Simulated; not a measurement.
# Cu2Te4Ga2, a composed functional: a self-consistent calculation at fixed positions

Program: an electronic-structure code (development build), plane waves with its own PAW datasets. The cell is a slab in vacuum. It was generated, and needn't be a real material.

## Input

Lengths are in Å, energies in eV and positions fractional. Keys for the starting density, mixing and convergence are left out.

```yaml
crystal:
  lattice:
    - [7.389897, 0.0, 0.0]
    - [2.574436, -5.469891, 0.0]
    - [0.0, 0.0, 21.73895073]
  atoms:
    - { symbol: Cu, position: [0.410487, 0.766525, 0.60899677], spin: 1.0 }
    - { symbol: Cu, position: [0.83881, 0.120456, 0.54913986], spin: 1.0 }
    - { symbol: Te, position: [0.851642, 0.323125, 0.45000072] }
    - { symbol: Te, position: [0.45687, 0.998288, 0.51484999] }
    - { symbol: Te, position: [0.101223, 0.721584, 0.57183774] }
    - { symbol: Te, position: [0.237816, 0.5751, 0.39100323] }
    - { symbol: Ga, position: [0.194225, 0.395557, 0.47326394] }
    - { symbol: Ga, position: [0.547866, 0.665376, 0.42601562] }
kpoints:
  mp_grid: { grid: [3, 4, 1], shift: [0.0, 0.5, 0.0] }
magnetization:
  spin_polarized: true
scf:
  occupations: { method: fermi_dirac, width: 0.0547 }
hamiltonian:
  pseudopotentials: { kind: paw }
  xc: { exchange: rpbe, correlation: lda }
efield:
  axis: 3
  dipole_correction: true
basis:
  ecutwfc: 420
```

## Result

- Free energy: -49163.2621 eV per cell, -6145.4078 eV per atom (its zero depends on the PAW datasets)
- Energy extrapolated to zero smearing: -49163.2551 eV per cell
- Valence electrons: 128
- k-points at the start of the run: 6
- Spin: collinear, with every site's spin moment under 0.01 μB

Electrons near each atom are the smooth valence density's integral over a sphere (radii in Å: Cu 1.40, Te 1.40, Ga 1.40). The spheres may overlap, only waves up to 11 Å⁻¹ are summed, and the values aren't ionic charges.

| Atom | Electrons |
|---|---|
| Cu 1 | 18.21 |
| Cu 2 | 18.37 |
| Te 3 | 14.26 |
| Te 4 | 14.25 |
| Te 5 | 14.21 |
| Te 6 | 14.35 |
| Ga 7 | 12.37 |
| Ga 8 | 12.02 |

Long-wave Fourier components of the smooth valence density, as its integral over the cell times exp(-iG·r), in electrons:

| h k l | d, Å | Re | Im |
|---|---|---|---|
| 0 0 1 | 21.739 | -114 | 3.23 |
| 0 0 2 | 10.870 | 77.9 | -5.66 |
| 0 0 3 | 7.246 | -33.7 | 6.47 |
| 1 0 0 | 6.686 | -5.35 | -17.0 |
| 1 0 1 | 6.391 | 2.85 | 10.3 |
| 1 0 -1 | 6.391 | 3.31 | 13.9 |
| 1 0 2 | 5.695 | 2.49 | 0.83 |
| 1 0 -2 | 5.695 | 2.33 | -1.50 |
| 1 1 0 | 5.547 | 21.8 | -7.11 |
| 0 1 0 | 5.470 | -7.13 | 15.6 |
| 0 0 4 | 5.435 | -3.40 | -5.25 |
| 1 1 1 | 5.375 | -13.3 | 12.8 |
| 1 1 -1 | 5.375 | -20.9 | -0.34 |
| 0 1 1 | 5.304 | -5.54 | 9.22 |

This state isn't known to be the ground state.
